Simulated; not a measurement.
# F12Cl2Au2, r2SCAN: a self-consistent calculation at fixed positions

Program: an electronic-structure code (development build), plane waves with its own PAW datasets. The cell is a known structure type with other elements put in, at an estimated volume. It was generated, and needn't be a real material.

## Input

Lengths are in Å, energies in eV and positions fractional. Keys for the starting density, mixing and convergence are left out.

```yaml
crystal:
  lattice:
    - [5.261811, 0.0, 0.0]
    - [0.0, 5.664601, 0.0]
    - [-1.678023, 0.0, 8.329557]
  atoms:
    - { symbol: F, position: [0.353, 0.061, 0.293] }
    - { symbol: F, position: [0.647, 0.561, 0.707] }
    - { symbol: F, position: [0.807, 0.902, 0.424] }
    - { symbol: F, position: [0.193, 0.402, 0.576] }
    - { symbol: F, position: [0.724, 0.46, 0.377] }
    - { symbol: F, position: [0.276, 0.96, 0.623] }
    - { symbol: F, position: [0.291, 0.014, 0.954] }
    - { symbol: F, position: [0.709, 0.514, 0.046] }
    - { symbol: F, position: [0.182, 0.428, 0.922] }
    - { symbol: F, position: [0.818, 0.928, 0.078] }
    - { symbol: Cl, position: [0.453, 0.248, 0.6721] }
    - { symbol: Cl, position: [0.547, 0.748, 0.3279] }
    - { symbol: Au, position: [0.2596, 0.25, 0.0917] }
    - { symbol: Au, position: [0.7404, 0.75, 0.9083] }
    - { symbol: F, position: [0.228, 0.547, 0.228] }
    - { symbol: F, position: [0.772, 0.047, 0.772] }
kpoints:
  mp_grid: { grid: [4, 3, 2], shift: [0.0, 0.5, 0.5] }
magnetization:
  spin_polarized: false
scf:
  occupations: { method: methfessel_paxton, width: 0.1996 }
  lower_state_search: "off"
hamiltonian:
  pseudopotentials: { kind: paw }
  xc: r2scan
basis:
  ecutwfc: 500
```

## Result

- Free energy: -38188.8655 eV per cell, -2386.8041 eV per atom (its zero depends on the PAW datasets)
- Energy extrapolated to zero smearing: -38188.8655 eV per cell
- Valence electrons: 136
- k-points at the start of the run: 8
- Spin: not polarised

Electrons near each atom are the smooth valence density's integral over a sphere (radii in Å: F 0.96, Cl 1.28, Au 1.40). The spheres may overlap, only waves up to 11 Å⁻¹ are summed, and the values aren't ionic charges.

| Atom | Electrons |
|---|---|
| F 1 | 6.68 |
| F 2 | 6.68 |
| F 3 | 6.65 |
| F 4 | 6.65 |
| F 5 | 6.55 |
| F 6 | 6.55 |
| F 7 | 6.78 |
| F 8 | 6.78 |
| F 9 | 6.84 |
| F 10 | 6.84 |
| Cl 11 | 6.29 |
| Cl 12 | 6.29 |
| Au 13 | 18.65 |
| Au 14 | 18.65 |
| F 15 | 6.66 |
| F 16 | 6.66 |

Long-wave Fourier components of the smooth valence density, as its integral over the cell times exp(-iG·r), in electrons:

| h k l | d, Å | Re | Im |
|---|---|---|---|
| 0 0 1 | 8.330 | 25.1 | 0.00 |
| 1 0 0 | 5.158 | -13.2 | 0.00 |
| 1 0 -1 | 4.833 | 17.4 | 0.00 |
| 0 1 1 | 4.684 | -4.64 | 2.92 |
| 0 1 -1 | 4.684 | 4.64 | -2.92 |
| 0 0 2 | 4.165 | 8.87 | 0.00 |
| 1 0 1 | 4.043 | -8.29 | 0.00 |
| 1 1 0 | 3.814 | -38.9 | -1.62 |
| 1 -1 0 | 3.814 | 38.9 | -1.62 |
| 1 1 -1 | 3.677 | -20.9 | -0.41 |
| 1 -1 -1 | 3.677 | 20.9 | -0.41 |
| 1 0 -2 | 3.607 | 39.7 | 0.00 |
| 0 1 2 | 3.356 | -23.6 | 2.51 |
| 0 1 -2 | 3.356 | 23.6 | -2.51 |

This state isn't known to be the ground state.
